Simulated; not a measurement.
# Cd4F6K4, r2SCAN: a self-consistent calculation at fixed positions

Program: an electronic-structure code (development build), plane waves with its own PAW datasets. The cell is a known structure type with other elements put in, at an estimated volume. It was generated, and needn't be a real material.

## Input

Lengths are in Å, energies in eV and positions fractional. Keys for the starting density, mixing and convergence are left out.

```yaml
crystal:
  lattice:
    - [6.550043, 0.0, 0.0]
    - [0.0, 6.862387, 0.0]
    - [-2.946968, 0.0, 6.042187]
  atoms:
    - { symbol: Cd, position: [0.33, 0.1243, 0.0676] }
    - { symbol: Cd, position: [0.67, 0.6243, 0.4324] }
    - { symbol: Cd, position: [0.67, 0.8757, 0.9324] }
    - { symbol: Cd, position: [0.33, 0.3757, 0.5676] }
    - { symbol: F, position: [0.3984, 0.3856, 0.2673] }
    - { symbol: F, position: [0.6016, 0.8856, 0.2327] }
    - { symbol: F, position: [0.6016, 0.6144, 0.7327] }
    - { symbol: F, position: [0.3984, 0.1144, 0.7673] }
    - { symbol: K, position: [0.1809, 0.8502, 0.4224] }
    - { symbol: K, position: [0.8191, 0.3502, 0.0776] }
    - { symbol: K, position: [0.8191, 0.1498, 0.5776] }
    - { symbol: K, position: [0.1809, 0.6498, 0.9224] }
    - { symbol: F, position: [0.0, 0.0, 0.0] }
    - { symbol: F, position: [0.0, 0.5, 0.5] }
kpoints:
  mp_grid: { grid: [3, 3, 3], shift: [0.5, 0.5, 0.5] }
magnetization:
  spin_polarized: false
scf:
  occupations: { method: methfessel_paxton, width: 0.2686 }
  lower_state_search: "off"
hamiltonian:
  pseudopotentials: { kind: paw }
  xc: r2scan
basis:
  ecutwfc: 500
```

## Result

- Free energy: -44104.4846 eV per cell, -3150.3203 eV per atom (its zero depends on the PAW datasets)
- Energy extrapolated to zero smearing: -44104.4845 eV per cell
- Valence electrons: 158
- k-points at the start of the run: 10
- Spin: not polarised

Electrons near each atom are the smooth valence density's integral over a sphere (radii in Å: Cd 1.40, F 0.96, K 1.40). The spheres may overlap, only waves up to 11 Å⁻¹ are summed, and the values aren't ionic charges.

| Atom | Electrons |
|---|---|
| Cd 1 | 18.82 |
| Cd 2 | 18.82 |
| Cd 3 | 18.82 |
| Cd 4 | 18.82 |
| F 5 | 6.73 |
| F 6 | 6.73 |
| F 7 | 6.73 |
| F 8 | 6.73 |
| K 9 | 7.85 |
| K 10 | 7.85 |
| K 11 | 7.85 |
| K 12 | 7.85 |
| F 13 | 6.74 |
| F 14 | 6.74 |

Long-wave Fourier components of the smooth valence density, as its integral over the cell times exp(-iG·r), in electrons:

| h k l | d, Å | Re | Im |
|---|---|---|---|
| 1 0 0 | 5.887 | -29.9 | 0.00 |
| 0 1 1 | 4.535 | 43.8 | 0.00 |
| 0 1 -1 | 4.535 | 43.8 | 0.00 |
| 1 1 0 | 4.468 | -31.4 | 0.00 |
| 1 -1 0 | 4.468 | 31.4 | 0.00 |
| 1 1 -1 | 4.351 | -2.94 | 0.00 |
| 1 -1 -1 | 4.351 | -2.94 | 0.00 |
| 0 2 0 | 3.431 | 8.36 | 0.00 |
| 1 0 -2 | 3.350 | 34.9 | 0.00 |
| 1 1 1 | 3.129 | -21.4 | 0.00 |
| 1 -1 1 | 3.129 | -21.4 | 0.00 |
| 0 0 2 | 3.021 | 36.7 | 0.00 |
| 1 1 -2 | 3.010 | -10.8 | 0.00 |
| 1 -1 -2 | 3.010 | 10.8 | 0.00 |

This state isn't known to be the ground state.
